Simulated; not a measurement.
# Cu2GaRbS4, r2SCAN: a self-consistent calculation at fixed positions

Program: an electronic-structure code (development build), plane waves with its own PAW datasets. The cell is a known structure type with other elements put in, at an estimated volume. It was generated, and needn't be a real material.

## Input

Lengths are in Å, energies in eV and positions fractional. Keys for the starting density, mixing and convergence are left out.

```yaml
crystal:
  lattice:
    - [0.0, 5.659576, 0.0]
    - [5.659576, 0.0, 0.0]
    - [2.829788, 2.829788, -5.586808]
  atoms:
    - { symbol: Cu, position: [0.75, 0.25, 0.5] }
    - { symbol: Cu, position: [0.25, 0.75, 0.5] }
    - { symbol: Ga, position: [0.0, 0.0, 0.0] }
    - { symbol: Rb, position: [0.5, 0.5, 0.0] }
    - { symbol: S, position: [0.62745, 0.62745, 0.25288] }
    - { symbol: S, position: [0.37255, 0.88033, 0.74712] }
    - { symbol: S, position: [0.11967, 0.11967, 0.25288] }
    - { symbol: S, position: [0.88033, 0.37255, 0.74712] }
kpoints:
  mp_grid: { grid: [4, 4, 3], shift: [0.0, 0.0, 0.5] }
magnetization:
  spin_polarized: false
scf:
  occupations: { method: fermi_dirac }
  lower_state_search: "off"
hamiltonian:
  pseudopotentials: { kind: paw }
  xc: r2scan
basis:
  ecutwfc: 500
```

## Result

- Free energy: -23953.5089 eV per cell, -2994.1886 eV per atom (its zero depends on the PAW datasets)
- Energy extrapolated to zero smearing: -23953.3771 eV per cell
- Valence electrons: 84
- k-points at the start of the run: 17
- Spin: not polarised

Electrons near each atom are the smooth valence density's integral over a sphere (radii in Å: Cu 1.40, Ga 1.40, Rb 1.40, S 1.32). The spheres may overlap, only waves up to 11 Å⁻¹ are summed, and the values aren't ionic charges.

| Atom | Electrons |
|---|---|
| Cu 1 | 18.26 |
| Cu 2 | 18.26 |
| Ga 3 | 11.87 |
| Rb 4 | 7.86 |
| S 5 | 5.36 |
| S 6 | 5.36 |
| S 7 | 5.36 |
| S 8 | 5.36 |

Long-wave Fourier components of the smooth valence density, as its integral over the cell times exp(-iG·r), in electrons:

| h k l | d, Å | Re | Im |
|---|---|---|---|
| 0 0 1 | 5.587 | -16.8 | 0.00 |
| 0 1 0 | 5.049 | 4.76 | 0.00 |
| 0 1 1 | 5.049 | 4.76 | 0.00 |
| 1 0 0 | 5.049 | 4.76 | 0.00 |
| 1 0 1 | 5.049 | 4.76 | 0.00 |
| 1 1 1 | 4.002 | -16.3 | 0.00 |
| 1 -1 0 | 4.002 | -16.3 | 0.00 |
| 1 1 0 | 3.253 | 44.0 | -12.0 |
| 1 1 2 | 3.253 | 44.0 | 12.0 |
| 1 -1 1 | 3.253 | 44.0 | -12.0 |
| 1 -1 -1 | 3.253 | 44.0 | 12.0 |
| 0 1 2 | 3.111 | 4.50 | 0.00 |
| 0 1 -1 | 3.111 | 4.50 | 0.00 |
| 1 0 2 | 3.111 | 4.50 | 0.00 |

This state isn't known to be the ground state.
